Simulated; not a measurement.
# Sb2Te2Se, PBE: a self-consistent calculation at fixed positions

Program: an electronic-structure code (development build), plane waves with its own PAW datasets. The cell is strained, with displaced atoms. It was generated, and needn't be a real material.

## Input

Lengths are in Å, energies in eV and positions fractional. Keys for the starting density, mixing and convergence are left out.

```yaml
crystal:
  lattice:
    - [2.022499, 3.590161, -0.044218]
    - [-2.115656, 3.643946, 0.014346]
    - [-0.108492, -2.452464, 10.077837]
  atoms:
    - { symbol: Sb, position: [0.463526, 0.348874, 0.197732] }
    - { symbol: Sb, position: [0.609123, 0.584804, 0.813583] }
    - { symbol: Te, position: [0.693952, 0.819375, 0.35334] }
    - { symbol: Te, position: [0.203377, 0.207459, 0.638539] }
    - { symbol: Se, position: [0.027673, 0.01202, 0.001375] }
kpoints:
  mp_grid: { grid: [5, 5, 2], shift: [0.0, 0.0, 0.0] }
magnetization:
  spin_polarized: false
scf:
  occupations: { method: fermi_dirac, width: 0.1102 }
  lower_state_search: "off"
hamiltonian:
  pseudopotentials: { kind: paw }
  xc: pbe
basis:
  ecutwfc: 420
```

## Result

- Free energy: -32398.1432 eV per cell, -6479.6286 eV per atom (its zero depends on the PAW datasets)
- Energy extrapolated to zero smearing: -32398.1265 eV per cell
- Valence electrons: 78
- k-points at the start of the run: 26
- Spin: not polarised

Electrons near each atom are the smooth valence density's integral over a sphere (radii in Å: Sb 1.40, Te 1.40, Se 1.40). The spheres may overlap, only waves up to 11 Å⁻¹ are summed, and the values aren't ionic charges.

| Atom | Electrons |
|---|---|
| Sb 1 | 13.03 |
| Sb 2 | 12.90 |
| Te 3 | 14.17 |
| Te 4 | 14.05 |
| Se 5 | 14.89 |

Long-wave Fourier components of the smooth valence density, as the integral over the cell of the density times exp(-iG·r), in electrons:

| h k l | d, Å | Re | Im |
|---|---|---|---|
| 0 0 1 | 10.065 | 6.56 | -0.96 |
| 0 0 2 | 5.032 | -9.67 | 0.72 |
| 0 1 0 | 3.614 | 4.89 | -4.57 |
| 1 1 -1 | 3.594 | 4.07 | -1.55 |
| 1 0 0 | 3.515 | -6.13 | 1.70 |
| 0 1 -1 | 3.514 | -1.08 | 3.14 |
| 1 1 0 | 3.510 | -0.88 | -7.79 |
| 1 0 -1 | 3.478 | -1.83 | -6.98 |
| 0 0 3 | 3.355 | 13.2 | 2.92 |
| 0 1 1 | 3.299 | 5.30 | -4.52 |
| 1 1 -2 | 3.272 | 4.64 | -1.52 |
| 1 0 1 | 3.178 | 12.8 | 6.84 |
| 1 0 -2 | 3.100 | 46.4 | 0.62 |
| 1 1 1 | 3.091 | 44.3 | 0.41 |

This state isn't known to be the ground state.
